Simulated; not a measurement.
# F6RuEr2, r2SCAN: a self-consistent calculation at fixed positions

Program: an electronic-structure code (development build), plane waves with its own PAW datasets. The cell is a known structure type with other elements put in, then strained and with its atoms displaced. It was generated, and needn't be a real material.

## Input

Lengths are in Å, energies in eV and positions fractional. Keys for the starting density, mixing and convergence are left out.

```yaml
crystal:
  lattice:
    - [2.740596, 4.895615, -0.095603]
    - [-2.655606, 4.846546, -0.279277]
    - [0.144059, -0.169755, 4.307071]
  atoms:
    - { symbol: F, position: [0.159901, 0.68389, 0.778003] }
    - { symbol: F, position: [0.162172, 0.159001, 0.77207] }
    - { symbol: F, position: [0.685064, 0.159292, 0.786611] }
    - { symbol: F, position: [0.830338, 0.329385, 0.236964] }
    - { symbol: F, position: [0.315429, 0.835931, 0.231474] }
    - { symbol: F, position: [0.837707, 0.841497, 0.234063] }
    - { symbol: Ru, position: [0.000797, 0.008104, 0.996942] }
    - { symbol: Er, position: [0.330002, 0.329411, 0.296085] }
    - { symbol: Er, position: [0.667808, 0.661504, 0.684625] }
kpoints:
  mp_grid: { grid: [4, 4, 4], shift: [0.5, 0.0, 0.0] }
magnetization:
  spin_polarized: false
scf:
  occupations: { method: fermi_dirac }
  lower_state_search: standard
hamiltonian:
  pseudopotentials: { kind: paw }
  xc: r2scan
basis:
  ecutwfc: 500
```

## Result

- Free energy: -34946.1241 eV per cell, -3882.9027 eV per atom (its zero depends on the PAW datasets)
- Energy extrapolated to zero smearing: -34945.7373 eV per cell
- Valence electrons: 102
- k-points at the start of the run: 32
- Spin: not polarised

Electrons near each atom are the smooth valence density's integral over a sphere (radii in Å: F 0.96, Ru 1.40, Er 1.40). The spheres may overlap, only waves up to 11 Å⁻¹ are summed, and the values aren't ionic charges.

| Atom | Electrons |
|---|---|
| F 1 | 6.96 |
| F 2 | 6.82 |
| F 3 | 6.89 |
| F 4 | 6.94 |
| F 5 | 6.86 |
| F 6 | 6.78 |
| Ru 7 | 17.91 |
| Er 8 | 19.94 |
| Er 9 | 19.96 |

Long-wave Fourier components of the smooth valence density, as its integral over the cell times exp(-iG·r), in electrons:

| h k l | d, Å | Re | Im |
|---|---|---|---|
| 1 1 0 | 4.859 | 3.23 | -1.36 |
| 1 0 0 | 4.755 | 3.33 | 0.02 |
| 0 1 0 | 4.668 | 2.66 | -0.83 |
| 0 0 1 | 4.290 | 5.47 | -0.75 |
| 1 1 -1 | 3.349 | 0.65 | 0.61 |
| 0 1 -1 | 3.324 | 33.2 | -2.45 |
| 1 0 1 | 3.220 | 0.03 | -0.94 |
| 1 0 -1 | 3.151 | 31.6 | -2.20 |
| 1 1 1 | 3.097 | 32.1 | 3.10 |
| 0 1 1 | 3.016 | 0.71 | -1.72 |
| 2 1 0 | 2.803 | 26.9 | 0.71 |
| 1 2 0 | 2.750 | 26.4 | 1.67 |
| 1 -1 0 | 2.693 | 26.0 | -0.74 |
| 1 2 -1 | 2.430 | -2.30 | -0.97 |

This state isn't known to be the ground state.
